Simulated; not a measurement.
# Ba2Zn2S2O2, a composed functional: a self-consistent calculation at fixed positions

Program: an electronic-structure code (development build), plane waves with its own PAW datasets. The cell is strained, with displaced atoms. It was generated, and needn't be a real material.

## Input

Lengths are in Å, energies in eV and positions fractional. Keys for the starting density, mixing and convergence are left out.

```yaml
crystal:
  lattice:
    - [3.951982, -0.02671, 0.079478]
    - [2.01932, -6.436309, 0.028155]
    - [-0.12272, -0.011026, -6.104949]
  atoms:
    - { symbol: Ba, position: [0.375267, 0.193607, 0.767386] }
    - { symbol: Ba, position: [0.612476, 0.787126, 0.253577] }
    - { symbol: Zn, position: [0.079629, 0.813097, 0.753871] }
    - { symbol: Zn, position: [0.914772, 0.181584, 0.272988] }
    - { symbol: S, position: [0.703364, 0.609574, 0.740353] }
    - { symbol: S, position: [0.305186, 0.376872, 0.228789] }
    - { symbol: O, position: [0.021155, 0.994829, 0.016015] }
    - { symbol: O, position: [0.040377, 0.998923, 0.497513] }
kpoints:
  mp_grid: { grid: [5, 3, 3], shift: [0.5, 0.0, 0.0] }
magnetization:
  spin_polarized: false
scf:
  occupations: { method: fermi_dirac, width: 0.0802 }
  lower_state_search: "off"
hamiltonian:
  pseudopotentials: { kind: paw }
  xc: { exchange: pbe, correlation: none }
basis:
  ecutwfc: 420
```

## Result

- Free energy: -21190.0586 eV per cell, -2648.7573 eV per atom (its zero depends on the PAW datasets)
- Energy extrapolated to zero smearing: -21190.0586 eV per cell
- Valence electrons: 68
- k-points at the start of the run: 23
- Spin: not polarised

Electrons near each atom are the smooth valence density's integral over a sphere (radii in Å: Ba 1.40, Zn 1.40, S 1.32, O 0.95). The spheres may overlap, only waves up to 11 Å⁻¹ are summed, and the values aren't ionic charges.

| Atom | Electrons |
|---|---|
| Ba 1 | 7.41 |
| Ba 2 | 7.40 |
| Zn 3 | 11.65 |
| Zn 4 | 12.00 |
| S 5 | 5.41 |
| S 6 | 5.43 |
| O 7 | 5.69 |
| O 8 | 5.74 |

Long-wave Fourier components of the smooth valence density, as the integral over the cell of the density times exp(-iG·r), in electrons:

| h k l | d, Å | Re | Im |
|---|---|---|---|
| 0 1 0 | 6.423 | 16.9 | 0.31 |
| 0 0 1 | 6.101 | -0.30 | -0.59 |
| 0 1 1 | 4.432 | -13.2 | -0.11 |
| 0 1 -1 | 4.415 | 12.1 | 0.85 |
| 1 1 0 | 3.789 | 13.7 | -2.13 |
| 1 0 0 | 3.761 | 16.8 | -1.90 |
| 1 1 -1 | 3.275 | 7.61 | 3.50 |
| 1 0 -1 | 3.259 | -9.15 | -1.17 |
| 0 2 0 | 3.211 | -8.05 | -0.73 |
| 1 1 1 | 3.166 | -9.87 | 1.17 |
| 1 0 1 | 3.146 | 6.81 | -1.00 |
| 0 0 2 | 3.051 | -19.7 | 1.92 |
| 1 2 0 | 2.923 | 11.4 | -1.06 |
| 1 -1 0 | 2.884 | 14.1 | -2.26 |

This state isn't known to be the ground state.
